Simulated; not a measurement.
# SbF5Na, r2SCAN: a self-consistent calculation at fixed positions

Program: an electronic-structure code (development build), plane waves with its own PAW datasets. The cell is a crystal's, with a point defect. It was generated, and needn't be a real material.

## Input

Lengths are in Å, energies in eV and positions fractional. Keys for the starting density, mixing and convergence are left out.

```yaml
crystal:
  lattice:
    - [-0.025519, 4.164544, 4.147283]
    - [4.152112, -0.014735, 4.1365]
    - [4.1736, 4.175248, -0.036223]
  atoms:
    - { symbol: Sb, position: [0.029723, 0.975833, 0.01737] }
    - { symbol: F, position: [0.769726, 0.215357, 0.224578] }
    - { symbol: F, position: [0.198091, 0.798312, 0.232273] }
    - { symbol: F, position: [0.191053, 0.768242, 0.784405] }
    - { symbol: F, position: [0.77724, 0.21265, 0.782558] }
    - { symbol: F, position: [0.231839, 0.18047, 0.796218] }
    - { symbol: Na, position: [0.498892, 0.525931, 0.495164] }
kpoints:
  mp_grid: { grid: [4, 4, 4], shift: [0.0, 0.5, 0.0] }
magnetization:
  spin_polarized: false
scf:
  occupations: { method: gaussian, width: 0.1821 }
hamiltonian:
  pseudopotentials: { kind: paw }
  xc: r2scan
total_charge: 1
basis:
  ecutwfc: 500
```

## Result

- Free energy: -12037.5966 eV per cell, -1719.6567 eV per atom (its zero depends on the PAW datasets)
- Energy extrapolated to zero smearing: -12037.5966 eV per cell
- Valence electrons: 58
- k-points at the start of the run: 32
- Spin: not polarised

Electrons near each atom are the smooth valence density's integral over a sphere (radii in Å: Sb 1.40, F 0.96, Na 1.40). The spheres may overlap, only waves up to 11 Å⁻¹ are summed, and the values aren't ionic charges.

| Atom | Electrons |
|---|---|
| Sb 1 | 15.34 |
| F 2 | 6.74 |
| F 3 | 6.98 |
| F 4 | 6.75 |
| F 5 | 6.67 |
| F 6 | 6.90 |
| Na 7 | 8.17 |

Long-wave Fourier components of the smooth valence density, as its integral over the cell times exp(-iG·r), in electrons:

| h k l | d, Å | Re | Im |
|---|---|---|---|
| 0 0 1 | 4.843 | 9.87 | 4.83 |
| 1 0 0 | 4.826 | 10.4 | -7.91 |
| 0 1 0 | 4.809 | 11.9 | -3.21 |
| 1 1 1 | 4.787 | 8.30 | -6.72 |
| 1 0 1 | 4.177 | 24.4 | -2.99 |
| 0 1 1 | 4.175 | 24.4 | -0.90 |
| 1 1 0 | 4.160 | 37.2 | -2.09 |
| 1 0 -1 | 2.964 | 11.2 | -3.19 |
| 0 1 -1 | 2.957 | 11.7 | -1.99 |
| 1 -1 0 | 2.955 | 0.39 | -5.19 |
| 1 1 2 | 2.952 | -0.50 | -3.62 |
| 2 1 1 | 2.939 | 9.94 | -3.53 |
| 1 2 1 | 2.930 | 11.3 | -7.85 |
| 0 1 2 | 2.526 | -2.56 | 4.96 |

This state isn't known to be the ground state.
